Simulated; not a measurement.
# NaF, a composed functional: a self-consistent calculation at fixed positions

Program: an electronic-structure code (development build), plane waves with its own PAW datasets. The cell is strained, with displaced atoms. It was generated, and needn't be a real material.

## Input

Lengths are in Å, energies in eV and positions fractional. Keys for the starting density, mixing and convergence are left out.

```yaml
crystal:
  lattice:
    - [-0.024516, 2.260064, 2.255547]
    - [2.308408, -0.032914, 2.263944]
    - [2.289887, 2.24994, -0.014392]
  atoms:
    - { symbol: Na, position: [0.998898, 0.010193, 0.018611] }
    - { symbol: F, position: [0.427119, 0.52, 0.517256] }
kpoints:
  mp_grid: { grid: [4, 4, 4], shift: [0, 0, 0] }
magnetization:
  spin_polarized: false
scf:
  occupations: { method: fermi_dirac }
hamiltonian:
  pseudopotentials: { kind: paw }
  xc: { preset: r2scan0, exx: 0.329 }
basis:
  ecutwfc: 500
```

## Result

The hybrid ran on the mesh above. Its free energy and density were then corrected to a 7×7×7 mesh, by adding the change that an r2SCAN run showed between the two meshes.

- Free energy: -2300.4105 eV per cell, -1150.2052 eV per atom (its zero depends on the PAW datasets)
- Valence electrons: 16
- k-points at the start of the run: 36
- Spin: not polarised

Electrons near each atom are the smooth valence density's integral over a sphere (radii in Å: Na 1.40, F 0.96). The spheres may overlap, only waves up to 11 Å⁻¹ are summed, and the values aren't ionic charges.

| Atom | Electrons |
|---|---|
| Na 1 | 8.55 |
| F 2 | 6.79 |

Long-wave Fourier components of the smooth valence density, as its integral over the cell times exp(-iG·r), in electrons:

| h k l | d, Å | Re | Im |
|---|---|---|---|
| 0 1 0 | 2.659 | 1.16 | 0.25 |
| 1 0 0 | 2.646 | 1.68 | -2.26 |
| 0 0 1 | 2.631 | 1.13 | -0.18 |
| 1 1 1 | 2.608 | 1.19 | -2.24 |
| 0 1 1 | 2.311 | 10.4 | -2.15 |
| 1 0 1 | 2.271 | 10.1 | 0.94 |
| 1 1 0 | 2.267 | 10.2 | 1.17 |
| 1 -1 0 | 1.635 | 6.98 | 2.00 |
| 1 0 -1 | 1.621 | 6.91 | 2.16 |
| 1 2 1 | 1.616 | 7.25 | -0.74 |
| 0 1 -1 | 1.613 | 7.36 | 0.18 |
| 1 1 2 | 1.605 | 7.11 | -0.90 |
| 2 1 1 | 1.596 | 6.55 | 1.14 |
| 0 2 1 | 1.396 | 1.36 | -0.07 |

This state isn't known to be the ground state.
